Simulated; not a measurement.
# F6KSiNb2, PBEsol: a self-consistent calculation at fixed positions

Program: an electronic-structure code (development build), plane waves with its own PAW datasets. The cell is a known structure type with other elements put in, at an estimated volume. It was generated, and needn't be a real material.

## Input

Lengths are in Å, energies in eV and positions fractional. Keys for the starting density, mixing and convergence are left out.

```yaml
crystal:
  lattice:
    - [0.0, 4.08376668, 4.08376668]
    - [4.08376668, 0.0, 4.08376668]
    - [4.08376668, 4.08376668, 0.0]
  atoms:
    - { symbol: F, position: [0.77, 0.23, 0.23] }
    - { symbol: F, position: [0.23, 0.77, 0.23] }
    - { symbol: F, position: [0.23, 0.77, 0.77] }
    - { symbol: F, position: [0.77, 0.23, 0.77] }
    - { symbol: F, position: [0.23, 0.23, 0.77] }
    - { symbol: F, position: [0.77, 0.77, 0.23] }
    - { symbol: K, position: [0.5, 0.5, 0.5] }
    - { symbol: Si, position: [0.0, 0.0, 0.0] }
    - { symbol: Nb, position: [0.25, 0.25, 0.25] }
    - { symbol: Nb, position: [0.75, 0.75, 0.75] }
kpoints:
  mp_grid: { grid: [4, 4, 4], shift: [0.0, 0.0, 0.0] }
magnetization:
  spin_polarized: false
scf:
  occupations: { method: fermi_dirac, width: 0.0137 }
  lower_state_search: "off"
hamiltonian:
  pseudopotentials: { kind: paw }
  xc: pbesol
basis:
  ecutwfc: 420
```

## Result

- Free energy: -15921.8134 eV per cell, -1592.1813 eV per atom (its zero depends on the PAW datasets)
- Energy extrapolated to zero smearing: -15921.8090 eV per cell
- Valence electrons: 81
- k-points at the start of the run: 8
- Spin: not polarised

Electrons near each atom are the smooth valence density's integral over a sphere (radii in Å: F 0.96, K 1.40, Si 1.40, Nb 1.40). The spheres may overlap, only waves up to 11 Å⁻¹ are summed, and the values aren't ionic charges.

| Atom | Electrons |
|---|---|
| F 1 | 6.70 |
| F 2 | 6.70 |
| F 3 | 6.70 |
| F 4 | 6.70 |
| F 5 | 6.70 |
| F 6 | 6.70 |
| K 7 | 8.35 |
| Si 8 | 4.65 |
| Nb 9 | 10.96 |
| Nb 10 | 10.96 |

Long-wave Fourier components of the smooth valence density, as its integral over the cell times exp(-iG·r), in electrons:

| h k l | d, Å | Re | Im |
|---|---|---|---|
| 0 0 1 | 4.715 | -0.05 | 0.00 |
| 0 1 0 | 4.715 | -0.05 | 0.00 |
| 1 0 0 | 4.715 | -0.05 | 0.00 |
| 1 1 1 | 4.715 | -0.05 | 0.00 |
| 0 1 1 | 4.084 | 2.96 | 0.00 |
| 1 0 1 | 4.084 | 2.96 | 0.00 |
| 1 1 0 | 4.084 | 2.96 | 0.00 |
| 0 1 -1 | 2.888 | 8.68 | 0.00 |
| 1 0 -1 | 2.888 | 8.68 | 0.00 |
| 1 1 2 | 2.888 | 8.68 | 0.00 |
| 1 2 1 | 2.888 | 8.68 | 0.00 |
| 1 -1 0 | 2.888 | 8.68 | 0.00 |
| 2 1 1 | 2.888 | 8.68 | 0.00 |
| 0 1 2 | 2.463 | -4.89 | 0.00 |

This state isn't known to be the ground state.
